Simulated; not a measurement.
# Ru3Ge2Er, r2SCAN: a self-consistent calculation at fixed positions

Program: an electronic-structure code (development build), plane waves with its own PAW datasets. The cell is a known structure type with other elements put in, then strained and with its atoms displaced. It was generated, and needn't be a real material.

## Input

Lengths are in Å, energies in eV and positions fractional. Keys for the starting density, mixing and convergence are left out.

```yaml
crystal:
  lattice:
    - [2.902189, 4.833008, 0.06244]
    - [-2.9496, 4.860381, -0.011543]
    - [0.040037, 0.015902, 3.101171]
  atoms:
    - { symbol: Ru, position: [0.474496, 0.494623, 0.548443], spin: 2.0 }
    - { symbol: Ru, position: [0.488346, 0.016877, 0.529655], spin: -2.0 }
    - { symbol: Ru, position: [0.00062, 0.482144, 0.57479], spin: 2.0 }
    - { symbol: Ge, position: [0.347229, 0.323853, 0.994017] }
    - { symbol: Ge, position: [0.651017, 0.678596, 0.010096] }
    - { symbol: Er, position: [0.010143, 0.023078, 0.029246], spin: -3.0 }
kpoints:
  mp_grid: { grid: [4, 4, 6], shift: [0.5, 0.5, 0.0] }
magnetization:
  spin_polarized: true
scf:
  occupations: { method: fermi_dirac }
hamiltonian:
  pseudopotentials: { kind: paw }
  xc: r2scan
basis:
  ecutwfc: 500
```

## Result

- Free energy: -38375.3201 eV per cell, -6395.8867 eV per atom (its zero depends on the PAW datasets)
- Energy extrapolated to zero smearing: -38375.2822 eV per cell
- Valence electrons: 98
- k-points at the start of the run: 48
- Spin: collinear
- Total spin moment of the cell: about -2.9 μB

Electrons near each atom are the smooth valence density's integral over a sphere (radii in Å: Ru 1.40, Ge 1.40, Er 1.40). The spheres may overlap, only waves up to 11 Å⁻¹ are summed, and the values aren't ionic charges. The spin moments are the program's own, from other spheres that don't overlap.

| Atom | Electrons | Spin moment, μB |
|---|---|---|
| Ru 1 | 16.13 | 0.01 |
| Ru 2 | 16.00 | 0.00 |
| Ru 3 | 15.80 | 0.00 |
| Ge 4 | 15.39 | 0.00 |
| Ge 5 | 14.30 | 0.00 |
| Er 6 | 19.85 | -2.93 |

Long-wave Fourier components of the smooth valence density, as its integral over the cell times exp(-iG·r), in electrons:

| h k l | d, Å | Re | Im |
|---|---|---|---|
| 0 1 0 | 5.030 | -5.66 | -5.96 |
| 1 0 0 | 4.987 | -8.54 | -4.40 |
| 1 1 0 | 4.846 | -6.81 | -2.21 |
| 0 0 1 | 3.100 | 5.77 | 6.60 |
| 1 -1 0 | 2.925 | 23.4 | 1.98 |
| 1 2 0 | 2.840 | 22.4 | -3.83 |
| 2 1 0 | 2.817 | 23.1 | -7.49 |
| 1 0 1 | 2.666 | 12.6 | -1.46 |
| 0 1 -1 | 2.659 | 11.1 | 7.45 |
| 1 1 1 | 2.624 | 10.5 | -8.80 |
| 0 1 1 | 2.620 | 13.3 | -6.90 |
| 1 0 -1 | 2.601 | 10.0 | 3.53 |
| 1 1 -1 | 2.599 | 13.2 | 1.47 |
| 0 2 0 | 2.515 | 25.2 | -2.79 |

This state isn't known to be the ground state. An open f shell has many self-consistent states, and a run often ends in a higher one.
